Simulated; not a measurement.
# Ge4Pb2Hf2Se8, a composed functional: a self-consistent calculation at fixed positions

Program: an electronic-structure code (development build), plane waves with its own PAW datasets. The cell is a known structure type with other elements put in, then strained and with its atoms displaced. It was generated, and needn't be a real material.

## Input

Lengths are in Å, energies in eV and positions fractional. Keys for the starting density, mixing and convergence are left out.

```yaml
crystal:
  lattice:
    - [0.001252, 8.128725, 0.014312]
    - [7.647809, -4.063185, 0.004123]
    - [2.180036, -0.010685, -6.27261]
  atoms:
    - { symbol: Ge, position: [0.608264, 0.493673, 0.779025] }
    - { symbol: Ge, position: [0.129438, 0.498411, 0.746476] }
    - { symbol: Ge, position: [0.378709, 0.513982, 0.196717] }
    - { symbol: Ge, position: [0.861976, 0.492521, 0.275616] }
    - { symbol: Pb, position: [0.631675, 0.003054, 0.751415] }
    - { symbol: Pb, position: [0.382554, 0.989765, 0.273189] }
    - { symbol: Hf, position: [0.127802, 0.008831, 0.736945] }
    - { symbol: Hf, position: [0.887372, 0.016015, 0.25615] }
    - { symbol: Se, position: [0.218984, 0.199048, 0.993661] }
    - { symbol: Se, position: [0.020307, 0.813618, 0.490944] }
    - { symbol: Se, position: [0.78774, 0.795957, 0.015866] }
    - { symbol: Se, position: [0.987285, 0.194518, 0.509206] }
    - { symbol: Se, position: [0.438425, 0.215617, 0.544468] }
    - { symbol: Se, position: [0.23873, 0.790188, 0.945684] }
    - { symbol: Se, position: [0.543981, 0.780431, 0.463375] }
    - { symbol: Se, position: [0.777087, 0.217902, 0.022877] }
kpoints:
  mp_grid: { grid: [3, 3, 3], shift: [0.5, 0.5, 0.0] }
magnetization:
  spin_polarized: false
scf:
  occupations: { method: gaussian, width: 0.0327 }
  lower_state_search: "off"
hamiltonian:
  pseudopotentials: { kind: paw }
  xc: { exchange: { pbe: 0.51, slater: 0.49 }, correlation: lyp }
basis:
  ecutwfc: 420
```

## Result

- Free energy: -114709.6415 eV per cell, -7169.3526 eV per atom (its zero depends on the PAW datasets)
- Energy extrapolated to zero smearing: -114709.6387 eV per cell
- Valence electrons: 264
- k-points at the start of the run: 14
- Spin: not polarised

Electrons near each atom are the smooth valence density's integral over a sphere (radii in Å: Ge 1.40, Pb 1.40, Hf 1.40, Se 1.40). The spheres may overlap, only waves up to 11 Å⁻¹ are summed, and the values aren't ionic charges.

| Atom | Electrons |
|---|---|
| Ge 1 | 12.36 |
| Ge 2 | 12.38 |
| Ge 3 | 12.37 |
| Ge 4 | 12.33 |
| Pb 5 | 12.03 |
| Pb 6 | 12.03 |
| Hf 7 | 24.35 |
| Hf 8 | 24.20 |
| Se 9 | 15.15 |
| Se 10 | 15.20 |
| Se 11 | 15.09 |
| Se 12 | 15.28 |
| Se 13 | 15.18 |
| Se 14 | 15.08 |
| Se 15 | 15.08 |
| Se 16 | 15.13 |

Long-wave Fourier components of the smooth valence density, as its integral over the cell times exp(-iG·r), in electrons:

| h k l | d, Å | Re | Im |
|---|---|---|---|
| 0 1 0 | 7.228 | 53.1 | -3.49 |
| 1 0 0 | 7.090 | 26.6 | -3.79 |
| 1 -1 0 | 7.081 | 29.9 | 3.18 |
| 0 0 1 | 6.276 | -0.36 | 3.35 |
| 0 1 1 | 5.762 | -4.81 | -0.02 |
| 1 -1 -1 | 5.131 | -26.4 | 3.80 |
| 1 0 1 | 5.115 | 28.2 | -0.41 |
| 1 0 -1 | 4.370 | -26.9 | 3.36 |
| 1 -1 1 | 4.357 | 18.8 | 3.74 |
| 1 1 0 | 4.148 | 22.2 | -7.33 |
| 1 -2 0 | 4.143 | 15.4 | 2.32 |
| 0 1 -1 | 4.119 | -12.8 | -0.43 |
| 2 -1 0 | 4.064 | -12.3 | -0.81 |
| 1 -2 -1 | 4.019 | -23.2 | -3.62 |

This state isn't known to be the ground state.
